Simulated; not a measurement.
# Pb4Fe3O8Cl, r2SCAN: a self-consistent calculation at fixed positions

Program: an electronic-structure code (development build), plane waves with its own PAW datasets. The cell matches entry 9009448 of the Crystallography Open Database, at 1.021 times its volume per atom.

## Input

Lengths are in Å, energies in eV and positions fractional. Keys for the starting density, mixing and convergence are left out.

```yaml
crystal:
  lattice:
    - [3.94752183, 0.0, 0.0]
    - [0.0, 3.94752183, 0.0]
    - [0.0, 0.0, 15.4174896]
  symmetry: { detect: false, time_reversal: true }
  atoms:
    - { symbol: Pb, position: [0.0, 0.0, 0.0] }
    - { symbol: Pb, position: [0.0, 0.0, 0.237] }
    - { symbol: Pb, position: [0.0, 0.0, 0.501] }
    - { symbol: Pb, position: [0.0, 0.0, 0.745] }
    - { symbol: Fe, position: [0.5, 0.5, 0.363], spin: 4.0 }
    - { symbol: Fe, position: [0.5, 0.5, 0.619], spin: 4.0 }
    - { symbol: Fe, position: [0.5, 0.5, 0.87], spin: 4.0 }
    - { symbol: O, position: [0.5, 0.0, 0.339] }
    - { symbol: O, position: [0.0, 0.5, 0.339] }
    - { symbol: O, position: [0.5, 0.5, 0.478] }
    - { symbol: O, position: [0.5, 0.0, 0.607] }
    - { symbol: O, position: [0.0, 0.5, 0.607] }
    - { symbol: O, position: [0.5, 0.5, 0.747] }
    - { symbol: O, position: [0.5, 0.0, 0.915] }
    - { symbol: O, position: [0.0, 0.5, 0.915] }
    - { symbol: Cl, position: [0.5, 0.5, 0.121] }
kpoints:
  mp_grid: { grid: [5, 5, 2], shift: [0.5, 0.5, 0.5] }
magnetization:
  spin_polarized: true
scf:
  occupations: { method: fermi_dirac, width: 0.0547 }
  lower_state_search: standard
hamiltonian:
  pseudopotentials: { kind: paw }
  xc: r2scan
basis:
  ecutwfc: 500
```

## Result

- Free energy: -66774.4613 eV per cell, -4173.4038 eV per atom (its zero depends on the PAW datasets)
- Energy extrapolated to zero smearing: -66774.4500 eV per cell
- Valence electrons: 159
- k-points at the start of the run: 25
- Spin: collinear
- Total spin moment of the cell: about -4.7 μB

Electrons near each atom are the smooth valence density's integral over a sphere (radii in Å: Pb 1.40, Fe 1.40, O 0.95, Cl 1.28). The spheres may overlap, only waves up to 11 Å⁻¹ are summed, and the values aren't ionic charges. The spin moments are the program's own, from other spheres that don't overlap.

| Atom | Electrons | Spin moment, μB |
|---|---|---|
| Pb 1 | 11.91 | -0.01 |
| Pb 2 | 11.80 | 0.00 |
| Pb 3 | 11.78 | 0.00 |
| Pb 4 | 11.71 | 0.01 |
| Fe 5 | 16.10 | -3.50 |
| Fe 6 | 15.91 | 3.81 |
| Fe 7 | 15.55 | -3.62 |
| O 8 | 5.66 | -0.17 |
| O 9 | 5.66 | -0.17 |
| O 10 | 5.70 | -0.20 |
| O 11 | 5.70 | 0.21 |
| O 12 | 5.70 | 0.21 |
| O 13 | 5.69 | -0.09 |
| O 14 | 5.67 | -0.22 |
| O 15 | 5.67 | -0.22 |
| Cl 16 | 6.20 | -0.02 |

Long-wave Fourier components of the smooth valence density, as the integral over the cell of the density times exp(-iG·r), in electrons:

| h k l | d, Å | Re | Im |
|---|---|---|---|
| 0 0 1 | 15.418 | -16.8 | 14.1 |
| 0 0 2 | 7.709 | 1.52 | 16.1 |
| 0 0 3 | 5.139 | 15.0 | 20.0 |
| 0 1 0 | 3.947 | -15.7 | 0.00 |
| 1 0 0 | 3.947 | -15.7 | 0.00 |
| 0 0 4 | 3.854 | -17.1 | -4.59 |
| 0 1 1 | 3.824 | 11.1 | -9.37 |
| 0 1 -1 | 3.824 | 11.1 | 9.37 |
| 1 0 1 | 3.824 | 11.1 | -9.37 |
| 1 0 -1 | 3.824 | 11.1 | 9.37 |
| 0 1 2 | 3.514 | 1.83 | -10.9 |
| 0 1 -2 | 3.514 | 1.83 | 10.9 |
| 1 0 2 | 3.514 | 1.83 | -10.9 |
| 1 0 -2 | 3.514 | 1.83 | 10.9 |

This state isn't known to be the ground state.
